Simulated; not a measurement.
# Gd2O4Rb2Ge2Li2Cu2, PBEsol: a self-consistent calculation at fixed positions

Program: an electronic-structure code (development build), plane waves with its own PAW datasets. The cell is a stack of two films. It was generated, and needn't be a real material.

## Input

Lengths are in Å, energies in eV and positions fractional. Keys for the starting density, mixing and convergence are left out.

```yaml
crystal:
  lattice:
    - [3.91097, 0.003171, 0.000579]
    - [-1.952739, 3.330187, 0.001555]
    - [0.002995, 0.011017, 20.026069]
  atoms:
    - { symbol: Gd, position: [0.384729, 0.605789, 0.087171] }
    - { symbol: Gd, position: [0.096791, 0.992941, 0.359725] }
    - { symbol: O, position: [0.998385, 0.917943, 0.147011] }
    - { symbol: O, position: [0.717004, 0.317212, 0.404602] }
    - { symbol: O, position: [0.626605, 0.205076, 0.043036] }
    - { symbol: O, position: [0.357766, 0.562751, 0.323931] }
    - { symbol: Rb, position: [0.700193, 0.322913, 0.218759] }
    - { symbol: Rb, position: [0.332526, 0.573986, 0.493188] }
    - { symbol: Ge, position: [0.775476, 0.654886, 0.598395] }
    - { symbol: Ge, position: [0.4131, 0.024672, 0.798734] }
    - { symbol: Li, position: [0.382808, 0.95641, 0.656776] }
    - { symbol: Li, position: [0.076394, 0.280381, 0.852027] }
    - { symbol: Cu, position: [0.80532, 0.663353, 0.76175] }
    - { symbol: Cu, position: [0.45599, 0.964003, 0.945774] }
kpoints:
  mp_grid: { grid: [5, 5, 1], shift: [0.0, 0.0, 0.5] }
magnetization:
  spin_polarized: false
scf:
  occupations: { method: cold, width: 0.0772 }
  lower_state_search: "off"
hamiltonian:
  pseudopotentials: { kind: paw }
  xc: pbesol
basis:
  ecutwfc: 420
```

## Result

- Free energy: -49212.1779 eV per cell, -3515.1556 eV per atom (its zero depends on the PAW datasets)
- Energy extrapolated to zero smearing: -49212.1608 eV per cell
- Valence electrons: 150
- k-points at the start of the run: 13
- Spin: not polarised

Electrons near each atom are the smooth valence density's integral over a sphere (radii in Å: Gd 1.40, O 0.95, Rb 1.40, Ge 1.40, Li 1.40, Cu 1.40). The spheres may overlap, only waves up to 11 Å⁻¹ are summed, and the values aren't ionic charges.

| Atom | Electrons |
|---|---|
| Gd 1 | 15.86 |
| Gd 2 | 16.05 |
| O 3 | 5.57 |
| O 4 | 5.57 |
| O 5 | 5.57 |
| O 6 | 5.62 |
| Rb 7 | 7.57 |
| Rb 8 | 7.62 |
| Ge 9 | 12.71 |
| Ge 10 | 13.13 |
| Li 11 | 2.83 |
| Li 12 | 2.90 |
| Cu 13 | 18.66 |
| Cu 14 | 18.11 |

Long-wave Fourier components of the smooth valence density, as its integral over the cell times exp(-iG·r), in electrons:

| h k l | d, Å | Re | Im |
|---|---|---|---|
| 0 0 1 | 20.026 | 10.7 | 4.22 |
| 0 0 2 | 10.013 | -5.27 | 10.1 |
| 0 0 3 | 6.675 | 5.64 | -25.1 |
| 0 0 4 | 5.006 | -7.66 | -21.4 |
| 0 0 5 | 4.005 | 18.6 | 33.8 |
| 1 0 0 | 3.375 | -21.9 | 3.47 |
| 1 -1 0 | 3.370 | -1.81 | -22.5 |
| 0 0 6 | 3.338 | -22.2 | 21.7 |
| 0 1 0 | 3.332 | 7.96 | 22.4 |
| 1 0 1 | 3.329 | -41.0 | -16.5 |
| 1 0 -1 | 3.328 | -8.57 | -0.89 |
| 1 -1 -1 | 3.324 | -43.5 | 14.7 |
| 1 -1 1 | 3.324 | -5.24 | 3.28 |
| 0 1 1 | 3.287 | -0.25 | 2.15 |

This state isn't known to be the ground state.
